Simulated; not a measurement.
# O5NdBaCo, PBE: a self-consistent calculation at fixed positions

Program: an electronic-structure code (development build), plane waves with its own PAW datasets. The cell is a crystal's, with a point defect. It was generated, and needn't be a real material.

## Input

Lengths are in Å, energies in eV and positions fractional. Keys for the starting density, mixing and convergence are left out.

```yaml
crystal:
  lattice:
    - [3.917664, 0.045994, 0.007969]
    - [0.04564, 3.83956, -0.028373]
    - [0.015155, -0.054378, 7.673828]
  atoms:
    - { symbol: O, position: [0.997192, 0.985916, 0.492536] }
    - { symbol: O, position: [0.499821, 0.001368, 0.197276] }
    - { symbol: O, position: [0.481606, 0.97844, 0.788593] }
    - { symbol: O, position: [0.974522, 0.500459, 0.201423] }
    - { symbol: O, position: [0.990397, 0.479542, 0.793261] }
    - { symbol: Nd, position: [0.487863, 0.497299, 0.983948] }
    - { symbol: Ba, position: [0.526533, 0.476345, 0.497432] }
    - { symbol: Co, position: [0.000823, 0.959518, 0.246732] }
kpoints:
  mp_grid: { grid: [5, 5, 3], shift: [0.0, 0.0, 0.5] }
magnetization:
  spin_polarized: false
scf:
  occupations: { method: fermi_dirac }
  lower_state_search: "off"
hamiltonian:
  pseudopotentials: { kind: paw }
  xc: pbe
basis:
  ecutwfc: 420
```

## Result

- Free energy: -21244.6736 eV per cell, -2655.5842 eV per atom (its zero depends on the PAW datasets)
- Energy extrapolated to zero smearing: -21244.3990 eV per cell
- Valence electrons: 71
- k-points at the start of the run: 38
- Spin: not polarised

Electrons near each atom are the smooth valence density's integral over a sphere (radii in Å: O 0.95, Nd 1.40, Ba 1.40, Co 1.39). The spheres may overlap, only waves up to 11 Å⁻¹ are summed, and the values aren't ionic charges.

| Atom | Electrons |
|---|---|
| O 1 | 5.54 |
| O 2 | 5.61 |
| O 3 | 5.41 |
| O 4 | 5.65 |
| O 5 | 5.41 |
| Nd 6 | 11.44 |
| Ba 7 | 7.39 |
| Co 8 | 17.34 |

Long-wave Fourier components of the smooth valence density, as its integral over the cell times exp(-iG·r), in electrons:

| h k l | d, Å | Re | Im |
|---|---|---|---|
| 0 0 1 | 7.673 | 4.85 | -14.8 |
| 1 0 0 | 3.917 | 5.38 | 0.75 |
| 0 1 0 | 3.838 | 5.05 | 3.05 |
| 0 0 2 | 3.837 | -12.5 | 0.81 |
| 1 0 1 | 3.495 | -6.93 | -15.4 |
| 1 0 -1 | 3.483 | -8.93 | 12.9 |
| 0 1 -1 | 3.453 | -11.2 | 13.7 |
| 0 1 1 | 3.413 | -4.60 | -13.4 |
| 1 1 0 | 2.775 | 7.93 | 1.43 |
| 1 0 2 | 2.747 | -15.7 | -1.02 |
| 1 0 -2 | 2.735 | -16.6 | 0.69 |
| 0 1 -2 | 2.733 | -15.9 | -1.51 |
| 1 -1 0 | 2.710 | 7.32 | -4.22 |
| 0 1 2 | 2.694 | -15.4 | -4.75 |

This state isn't known to be the ground state.
